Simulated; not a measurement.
# Bi2Fe2O6, LDA: a self-consistent calculation at fixed positions

Program: an electronic-structure code (development build), plane waves with its own PAW datasets. The cell matches entry 2102911 of the Crystallography Open Database, at 1.017 times its volume per atom.

## Input

Lengths are in Å, energies in eV and positions fractional. Keys for the starting density, mixing and convergence are left out.

```yaml
crystal:
  lattice:
    - [2.81038455, 1.62257267, 4.66211739]
    - [-2.81038455, 1.62257267, 4.66211739]
    - [0.0, -3.24515539, 4.66211739]
  atoms:
    - { symbol: Bi, position: [0.0, 0.0, 0.0] }
    - { symbol: Bi, position: [0.5, 0.5, 0.5] }
    - { symbol: Fe, position: [0.22084, 0.22084, 0.22084] }
    - { symbol: Fe, position: [0.72084, 0.72084, 0.72084] }
    - { symbol: O, position: [0.40019, 0.52289, 0.93529] }
    - { symbol: O, position: [0.93529, 0.40019, 0.52289] }
    - { symbol: O, position: [0.52289, 0.93529, 0.40019] }
    - { symbol: O, position: [0.43529, 0.02289, 0.90019] }
    - { symbol: O, position: [0.02289, 0.90019, 0.43529] }
    - { symbol: O, position: [0.90019, 0.43529, 0.02289] }
kpoints:
  mp_grid: { grid: [4, 4, 4], shift: [0.5, 0.5, 0.5] }
magnetization:
  spin_polarized: true
scf:
  occupations: { method: fermi_dirac, width: 0.1123 }
hamiltonian:
  pseudopotentials: { kind: paw }
  xc: lda
basis:
  ecutwfc: 420
```

## Result

- Free energy: -36339.9570 eV per cell, -3633.9957 eV per atom (its zero depends on the PAW datasets)
- Energy extrapolated to zero smearing: -36339.9381 eV per cell
- Valence electrons: 98
- k-points at the start of the run: 32 (the crystal's symmetry wasn't imposed)
- Spin: collinear
- Total spin moment of the cell: about 0.0 μB

Electrons near each atom are the smooth valence density's integral over a sphere (radii in Å: Bi 1.40, Fe 1.40, O 0.95). The spheres may overlap, only waves up to 11 Å⁻¹ are summed, and the values aren't ionic charges. The spin moments are the program's own, from other spheres that don't overlap.

| Atom | Electrons | Spin moment, μB |
|---|---|---|
| Bi 1 | 12.62 | 0.00 |
| Bi 2 | 12.62 | 0.00 |
| Fe 3 | 15.87 | -3.37 |
| Fe 4 | 15.87 | 3.37 |
| O 5 | 5.61 | -0.07 |
| O 6 | 5.61 | -0.07 |
| O 7 | 5.61 | -0.07 |
| O 8 | 5.61 | 0.07 |
| O 9 | 5.61 | 0.07 |
| O 10 | 5.61 | 0.07 |

Long-wave Fourier components of the smooth valence density, as its integral over the cell times exp(-iG·r), in electrons:

| h k l | d, Å | Re | Im |
|---|---|---|---|
| 0 1 1 | 3.995 | -10.1 | -15.9 |
| 1 0 1 | 3.995 | -10.1 | -15.9 |
| 1 1 0 | 3.995 | -10.1 | -15.9 |
| 1 1 2 | 2.840 | 26.5 | 8.54 |
| 1 2 1 | 2.840 | 26.5 | 8.54 |
| 2 1 1 | 2.840 | 26.5 | 8.54 |
| 1 -1 0 | 2.810 | 26.7 | 0.00 |
| 1 0 -1 | 2.810 | 26.7 | 0.00 |
| 0 1 -1 | 2.810 | 26.7 | 0.00 |
| 0 1 2 | 2.407 | -8.39 | 6.74 |
| 1 0 2 | 2.407 | 8.39 | -6.74 |
| 0 2 1 | 2.407 | 8.39 | -6.74 |
| 2 0 1 | 2.407 | -8.39 | 6.74 |
| 1 2 0 | 2.407 | -8.39 | 6.74 |

This state isn't known to be the ground state.
